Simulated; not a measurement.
# Sr3As3Na3, r2SCAN: a self-consistent calculation at fixed positions

Program: an electronic-structure code (development build), plane waves with its own PAW datasets. The cell is strained, with displaced atoms. It was generated, and needn't be a real material.

## Input

Lengths are in Å, energies in eV and positions fractional. Keys for the starting density, mixing and convergence are left out.

```yaml
crystal:
  lattice:
    - [3.985208, 6.898412, 0.001143]
    - [-3.965342, 6.886943, -0.00144]
    - [0.001513, -0.000101, 4.667945]
  atoms:
    - { symbol: Sr, position: [0.600267, 0.432401, 0.495774] }
    - { symbol: Sr, position: [0.412319, 0.002384, 0.50002] }
    - { symbol: Sr, position: [0.997986, 0.596092, 0.485338] }
    - { symbol: As, position: [0.015351, 0.980232, 0.493341] }
    - { symbol: As, position: [0.340491, 0.311534, 0.014508] }
    - { symbol: As, position: [0.685647, 0.661743, 0.960875] }
    - { symbol: Na, position: [0.231578, 0.763433, 0.018559] }
    - { symbol: Na, position: [0.760813, 0.994319, 0.97157] }
    - { symbol: Na, position: [0.004632, 0.228982, 0.998553] }
kpoints:
  mp_grid: { grid: [3, 3, 4], shift: [0.0, 0.0, 0.5] }
magnetization:
  spin_polarized: false
scf:
  occupations: { method: cold, width: 0.0193 }
  lower_state_search: "off"
hamiltonian:
  pseudopotentials: { kind: paw }
  xc: r2scan
basis:
  ecutwfc: 500
```

## Result

- Free energy: -29734.2148 eV per cell, -3303.8016 eV per atom (its zero depends on the PAW datasets)
- Energy extrapolated to zero smearing: -29734.2148 eV per cell
- Valence electrons: 102
- k-points at the start of the run: 18
- Spin: not polarised

Electrons near each atom are the smooth valence density's integral over a sphere (radii in Å: Sr 1.40, As 1.40, Na 1.40). The spheres may overlap, only waves up to 11 Å⁻¹ are summed, and the values aren't ionic charges.

| Atom | Electrons |
|---|---|
| Sr 1 | 7.97 |
| Sr 2 | 8.00 |
| Sr 3 | 8.00 |
| As 4 | 14.07 |
| As 5 | 14.02 |
| As 6 | 14.08 |
| Na 7 | 8.33 |
| Na 8 | 8.33 |
| Na 9 | 8.32 |

Long-wave Fourier components of the smooth valence density, as the integral over the cell of the density times exp(-iG·r), in electrons:

| h k l | d, Å | Re | Im |
|---|---|---|---|
| 1 0 0 | 6.896 | 5.25 | 0.13 |
| 1 1 0 | 6.893 | 1.36 | -0.60 |
| 0 1 0 | 6.879 | 5.26 | 2.14 |
| 0 0 1 | 4.668 | 14.9 | 1.16 |
| 2 1 0 | 3.983 | 23.7 | -3.37 |
| 1 -1 0 | 3.975 | 23.0 | -5.56 |
| 1 2 0 | 3.974 | 19.8 | 6.82 |
| 1 0 1 | 3.866 | -15.7 | -0.33 |
| 1 1 -1 | 3.865 | -15.1 | 2.99 |
| 1 1 1 | 3.865 | -10.4 | -1.05 |
| 1 0 -1 | 3.865 | -4.40 | 2.48 |
| 0 1 -1 | 3.864 | -6.82 | -3.40 |
| 0 1 1 | 3.861 | -11.4 | -2.98 |
| 2 0 0 | 3.448 | 1.24 | -1.35 |

This state isn't known to be the ground state.
